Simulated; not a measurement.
# F6CdPtS3Ba3, r2SCAN: a self-consistent calculation at fixed positions

Program: an electronic-structure code (development build), plane waves with its own PAW datasets. The cell is a stack of two films. It was generated, and needn't be a real material.

## Input

Lengths are in Å, energies in eV and positions fractional. Keys for the starting density, mixing and convergence are left out.

```yaml
crystal:
  lattice:
    - [4.833885, 0.212922, -0.159323]
    - [2.232547, -4.080677, -0.058872]
    - [-0.530117, -0.079876, 16.027589]
  atoms:
    - { symbol: F, position: [0.141951, 0.169433, 0.05037] }
    - { symbol: F, position: [0.817429, 0.789475, 0.05186] }
    - { symbol: F, position: [0.565873, 0.448184, 0.060073] }
    - { symbol: F, position: [0.555293, 0.128885, 0.190481] }
    - { symbol: F, position: [0.871657, 0.413246, 0.202359] }
    - { symbol: F, position: [0.147321, 0.804812, 0.18491] }
    - { symbol: Cd, position: [0.218945, 0.43672, 0.262525] }
    - { symbol: Pt, position: [0.827411, 0.122317, 0.116918] }
    - { symbol: S, position: [0.818182, 0.492291, 0.491249] }
    - { symbol: S, position: [0.408338, 0.197891, 0.731722] }
    - { symbol: S, position: [0.11204, 0.760503, 0.932336] }
    - { symbol: Ba, position: [0.487261, 0.122482, 0.424544] }
    - { symbol: Ba, position: [0.082368, 0.874655, 0.63331] }
    - { symbol: Ba, position: [0.755011, 0.475279, 0.836719] }
kpoints:
  mp_grid: { grid: [4, 4, 2], shift: [0.5, 0.0, 0.5] }
magnetization:
  spin_polarized: false
scf:
  occupations: { method: fermi_dirac }
  lower_state_search: "off"
hamiltonian:
  pseudopotentials: { kind: paw }
  xc: r2scan
basis:
  ecutwfc: 500
```

## Result

- Free energy: -46276.7160 eV per cell, -3305.4797 eV per atom (its zero depends on the PAW datasets)
- Energy extrapolated to zero smearing: -46276.5638 eV per cell
- Valence electrons: 128
- k-points at the start of the run: 16
- Spin: not polarised

Electrons near each atom are the smooth valence density's integral over a sphere (radii in Å: F 0.96, Cd 1.40, Pt 1.40, S 1.32, Ba 1.40). The spheres may overlap, only waves up to 11 Å⁻¹ are summed, and the values aren't ionic charges.

| Atom | Electrons |
|---|---|
| F 1 | 6.65 |
| F 2 | 6.71 |
| F 3 | 6.89 |
| F 4 | 6.87 |
| F 5 | 6.82 |
| F 6 | 6.83 |
| Cd 7 | 19.13 |
| Pt 8 | 18.38 |
| S 9 | 5.35 |
| S 10 | 5.33 |
| S 11 | 5.04 |
| Ba 12 | 7.41 |
| Ba 13 | 7.33 |
| Ba 14 | 7.35 |

Long-wave Fourier components of the smooth valence density, as its integral over the cell times exp(-iG·r), in electrons:

| h k l | d, Å | Re | Im |
|---|---|---|---|
| 0 0 1 | 16.001 | 27.6 | -39.1 |
| 0 0 2 | 8.001 | -12.3 | -30.3 |
| 0 0 3 | 5.334 | -15.6 | -5.73 |
| 1 0 0 | 4.337 | 13.1 | 2.23 |
| 1 0 -1 | 4.253 | 13.3 | 17.7 |
| 0 1 0 | 4.175 | -5.75 | -19.7 |
| 1 0 1 | 4.122 | 4.66 | 6.70 |
| 0 1 1 | 4.045 | -12.5 | 3.11 |
| 0 1 -1 | 4.034 | 19.5 | -9.68 |
| 1 1 0 | 4.020 | 4.20 | 17.1 |
| 0 0 4 | 4.000 | 5.39 | 0.64 |
| 1 1 -1 | 3.947 | -2.50 | -2.77 |
| 1 0 -2 | 3.915 | -10.6 | 30.2 |
| 1 1 1 | 3.852 | 31.0 | 2.63 |

This state isn't known to be the ground state.
